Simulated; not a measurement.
# Au2ScAl, r2SCAN: a self-consistent calculation at fixed positions

Program: an electronic-structure code (development build), plane waves with its own PAW datasets. The cell is a known structure type with other elements put in, at an estimated volume. It was generated, and needn't be a real material.

## Input

Lengths are in Å, energies in eV and positions fractional. Keys for the starting density, mixing and convergence are left out.

```yaml
crystal:
  lattice:
    - [0.0, 3.283489, 3.283489]
    - [3.283489, 0.0, 3.283489]
    - [3.283489, 3.283489, 0.0]
  atoms:
    - { symbol: Au, position: [0.25, 0.25, 0.25] }
    - { symbol: Au, position: [0.75, 0.75, 0.75] }
    - { symbol: Sc, position: [0.5, 0.5, 0.5] }
    - { symbol: Al, position: [0.0, 0.0, 0.0] }
kpoints:
  mp_grid: { grid: [5, 5, 5], shift: [0.0, 0.0, 0.0] }
magnetization:
  spin_polarized: false
scf:
  occupations: { method: cold, width: 0.0568 }
  lower_state_search: "off"
hamiltonian:
  pseudopotentials: { kind: paw }
  xc: r2scan
basis:
  ecutwfc: 500
```

## Result

- Free energy: -29010.9753 eV per cell, -7252.7438 eV per atom (its zero depends on the PAW datasets)
- Energy extrapolated to zero smearing: -29010.9747 eV per cell
- Valence electrons: 52
- k-points at the start of the run: 10
- Spin: not polarised

Electrons near each atom are the smooth valence density's integral over a sphere (radii in Å: Au 1.40, Sc 1.40, Al 1.40). The spheres may overlap, only waves up to 11 Å⁻¹ are summed, and the values aren't ionic charges.

| Atom | Electrons |
|---|---|
| Au 1 | 17.99 |
| Au 2 | 17.99 |
| Sc 3 | 9.58 |
| Al 4 | 1.98 |

Long-wave Fourier components of the smooth valence density, as its integral over the cell times exp(-iG·r), in electrons:

| h k l | d, Å | Re | Im |
|---|---|---|---|
| 0 0 1 | 3.791 | -6.47 | 0.00 |
| 0 1 0 | 3.791 | -6.47 | 0.00 |
| 1 0 0 | 3.791 | -6.47 | 0.00 |
| 1 1 1 | 3.791 | -6.47 | 0.00 |
| 0 1 1 | 3.284 | -17.9 | 0.00 |
| 1 0 1 | 3.284 | -17.9 | 0.00 |
| 1 1 0 | 3.284 | -17.9 | 0.00 |
| 1 2 1 | 2.322 | 22.5 | 0.00 |
| 2 1 1 | 2.322 | 22.5 | 0.00 |
| 0 1 -1 | 2.322 | 22.5 | 0.00 |
| 1 0 -1 | 2.322 | 22.5 | 0.00 |
| 1 1 2 | 2.322 | 22.5 | 0.00 |
| 1 -1 0 | 2.322 | 22.5 | 0.00 |
| 0 1 2 | 1.980 | -4.16 | 0.00 |

This state isn't known to be the ground state.
